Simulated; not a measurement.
# ZrS2, r2SCAN: a self-consistent calculation at fixed positions

Program: an electronic-structure code (development build), plane waves with its own PAW datasets. The cell is a known structure type with other elements put in, at an estimated volume. It was generated, and needn't be a real material.

## Input

Lengths are in Å, energies in eV and positions fractional. Keys for the starting density, mixing and convergence are left out.

```yaml
crystal:
  lattice:
    - [1.7931, 3.105737, 0.0]
    - [-1.7931, 3.105737, 0.0]
    - [0.0, 0.0, 5.846697]
  atoms:
    - { symbol: Zr, position: [0.0, 0.0, 0.0] }
    - { symbol: S, position: [0.3333, 0.3334, 0.25] }
    - { symbol: S, position: [0.6667, 0.6666, 0.75] }
kpoints:
  mp_grid: { grid: [6, 6, 3], shift: [0.0, 0.0, 0.5] }
magnetization:
  spin_polarized: false
scf:
  occupations: { method: cold, width: 0.2394 }
  lower_state_search: "off"
hamiltonian:
  pseudopotentials: { kind: paw }
  xc: r2scan
basis:
  ecutwfc: 500
```

## Result

- Free energy: -6011.9564 eV per cell, -2003.9855 eV per atom (its zero depends on the PAW datasets)
- Energy extrapolated to zero smearing: -6011.9564 eV per cell
- Valence electrons: 24
- k-points at the start of the run: 34
- Spin: not polarised

Electrons near each atom are the smooth valence density's integral over a sphere (radii in Å: Zr 1.40, S 1.32). The spheres may overlap, only waves up to 11 Å⁻¹ are summed, and the values aren't ionic charges.

| Atom | Electrons |
|---|---|
| Zr 1 | 10.05 |
| S 2 | 5.46 |
| S 3 | 5.46 |

Long-wave Fourier components of the smooth valence density, as its integral over the cell times exp(-iG·r), in electrons:

| h k l | d, Å | Re | Im |
|---|---|---|---|
| 0 0 1 | 5.847 | 9.51 | 0.00 |
| 0 1 0 | 3.106 | 3.22 | 0.00 |
| 1 1 0 | 3.106 | 3.22 | 0.00 |
| 1 0 0 | 3.106 | 3.22 | 0.00 |
| 0 0 2 | 2.923 | 0.66 | 0.00 |
| 0 1 1 | 2.743 | 1.29 | 0.00 |
| 0 1 -1 | 2.743 | 9.06 | 0.00 |
| 1 1 1 | 2.743 | 9.06 | 0.00 |
| 1 1 -1 | 2.743 | 1.28 | 0.00 |
| 1 0 1 | 2.743 | 1.28 | 0.00 |
| 1 0 -1 | 2.743 | 9.06 | 0.00 |
| 0 1 2 | 2.129 | 4.45 | 0.00 |
| 0 1 -2 | 2.129 | 4.88 | 0.00 |
| 1 0 2 | 2.129 | 4.45 | 0.00 |

This state isn't known to be the ground state.
